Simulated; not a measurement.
# TiKNa2O2, PBE0: a self-consistent calculation at fixed positions

Program: an electronic-structure code (development build), plane waves with its own PAW datasets. The cell is a known structure type with other elements put in, at an estimated volume. It was generated, and needn't be a real material.

## Input

Lengths are in Å, energies in eV and positions fractional. Keys for the starting density, mixing and convergence are left out.

```yaml
crystal:
  lattice:
    - [0.0, 4.416957, 0.0]
    - [4.416957, 0.0, 0.0]
    - [2.208478, 2.208478, -5.55871]
  atoms:
    - { symbol: Ti, position: [0.0, 0.0, 0.0], spin: 1.0 }
    - { symbol: K, position: [0.581, 0.581, 0.838] }
    - { symbol: Na, position: [0.266, 0.766, 0.468] }
    - { symbol: Na, position: [0.766, 0.266, 0.468] }
    - { symbol: O, position: [0.833, 0.833, 0.334] }
    - { symbol: O, position: [0.159, 0.159, 0.682] }
kpoints:
  mp_grid: { grid: [5, 5, 3], shift: [0, 0, 0] }
magnetization:
  spin_polarized: true
scf:
  occupations: { method: fermi_dirac }
hamiltonian:
  pseudopotentials: { kind: paw }
  xc: pbe0
basis:
  ecutwfc: 420
```

## Result

- Free energy: -8148.4894 eV per cell, -1358.0816 eV per atom (its zero depends on the PAW datasets)
- Energy extrapolated to zero smearing: -8148.4847 eV per cell
- Valence electrons: 51
- k-points at the start of the run: 24
- Spin: collinear
- Total spin moment of the cell: about 1.3 μB

Electrons near each atom are the smooth valence density's integral over a sphere (radii in Å: Ti 1.40, K 1.40, Na 1.40, O 0.95). The spheres may overlap, only waves up to 11 Å⁻¹ are summed, and the values aren't ionic charges. The spin moments are the program's own, from other spheres that don't overlap.

| Atom | Electrons | Spin moment, μB |
|---|---|---|
| Ti 1 | 11.66 | 0.64 |
| K 2 | 7.92 | 0.03 |
| Na 3 | 8.38 | 0.00 |
| Na 4 | 8.38 | 0.00 |
| O 5 | 5.72 | -0.03 |
| O 6 | 5.72 | -0.04 |

Long-wave Fourier components of the smooth valence density, as its integral over the cell times exp(-iG·r), in electrons:

| h k l | d, Å | Re | Im |
|---|---|---|---|
| 0 0 1 | 5.559 | -6.94 | 3.19 |
| 0 1 0 | 4.105 | 8.91 | 3.25 |
| 0 1 1 | 4.105 | 8.91 | -3.25 |
| 1 0 0 | 4.105 | 8.91 | 3.25 |
| 1 0 1 | 4.105 | 8.91 | -3.25 |
| 1 1 1 | 3.123 | 8.50 | 0.00 |
| 1 -1 0 | 3.123 | 8.50 | 0.00 |
| 0 1 2 | 2.839 | -2.07 | -4.10 |
| 1 0 2 | 2.839 | -2.07 | -4.10 |
| 0 1 -1 | 2.839 | -2.07 | 4.10 |
| 1 0 -1 | 2.839 | -2.07 | 4.10 |
| 0 0 2 | 2.779 | 11.7 | 9.81 |
| 1 1 0 | 2.723 | 17.7 | -6.69 |
| 1 1 2 | 2.723 | 17.7 | 6.69 |

This state isn't known to be the ground state. A hybrid can settle in a wrong state on a partly filled d or f shell, so these values are doubtful.
